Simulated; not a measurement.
# SrGe2Cd2, r2SCAN: a self-consistent calculation at fixed positions

Program: an electronic-structure code (development build), plane waves with its own PAW datasets. The cell is strained, with displaced atoms. It was generated, and needn't be a real material.

## Input

Lengths are in Å, energies in eV and positions fractional. Keys for the starting density, mixing and convergence are left out.

```yaml
crystal:
  lattice:
    - [-0.063714, 4.60317, -0.039578]
    - [4.666906, -0.063714, 0.083761]
    - [2.194782, 2.3202, -5.90487]
  atoms:
    - { symbol: Sr, position: [0.966892, 0.002397, 0.012586] }
    - { symbol: Ge, position: [0.372407, 0.379433, 0.216676] }
    - { symbol: Ge, position: [0.609577, 0.610582, 0.78301] }
    - { symbol: Cd, position: [0.755131, 0.231617, 0.505318] }
    - { symbol: Cd, position: [0.250328, 0.736235, 0.502903] }
kpoints:
  mp_grid: { grid: [4, 4, 3], shift: [0.5, 0.5, 0.0] }
magnetization:
  spin_polarized: false
scf:
  occupations: { method: gaussian, width: 0.0477 }
  lower_state_search: "off"
hamiltonian:
  pseudopotentials: { kind: paw }
  xc: r2scan
basis:
  ecutwfc: 500
```

## Result

- Free energy: -28699.0140 eV per cell, -5739.8028 eV per atom (its zero depends on the PAW datasets)
- Energy extrapolated to zero smearing: -28699.0132 eV per cell
- Valence electrons: 78
- k-points at the start of the run: 24
- Spin: not polarised

Electrons near each atom are the smooth valence density's integral over a sphere (radii in Å: Sr 1.40, Ge 1.40, Cd 1.40). The spheres may overlap, only waves up to 11 Å⁻¹ are summed, and the values aren't ionic charges.

| Atom | Electrons |
|---|---|
| Sr 1 | 7.95 |
| Ge 2 | 12.90 |
| Ge 3 | 12.89 |
| Cd 4 | 18.73 |
| Cd 5 | 18.70 |

Long-wave Fourier components of the smooth valence density, as its integral over the cell times exp(-iG·r), in electrons:

| h k l | d, Å | Re | Im |
|---|---|---|---|
| 0 0 1 | 5.923 | -22.7 | 0.30 |
| 0 1 0 | 4.393 | -10.3 | -0.60 |
| 1 0 1 | 4.313 | -13.1 | -0.21 |
| 0 1 1 | 4.288 | -12.3 | -1.23 |
| 1 0 0 | 4.266 | -10.1 | 0.37 |
| 1 -1 0 | 3.321 | -3.10 | 5.04 |
| 1 1 1 | 3.232 | -3.42 | 0.70 |
| 0 1 -1 | 3.068 | 13.9 | 0.52 |
| 1 0 2 | 3.021 | 13.2 | 0.63 |
| 1 0 -1 | 2.973 | 14.1 | 1.83 |
| 0 1 2 | 2.962 | 12.5 | -0.51 |
| 0 0 2 | 2.962 | 13.3 | -2.13 |
| 1 -1 1 | 2.943 | 35.1 | -3.06 |
| 1 1 0 | 2.853 | 32.0 | 3.17 |

This state isn't known to be the ground state.
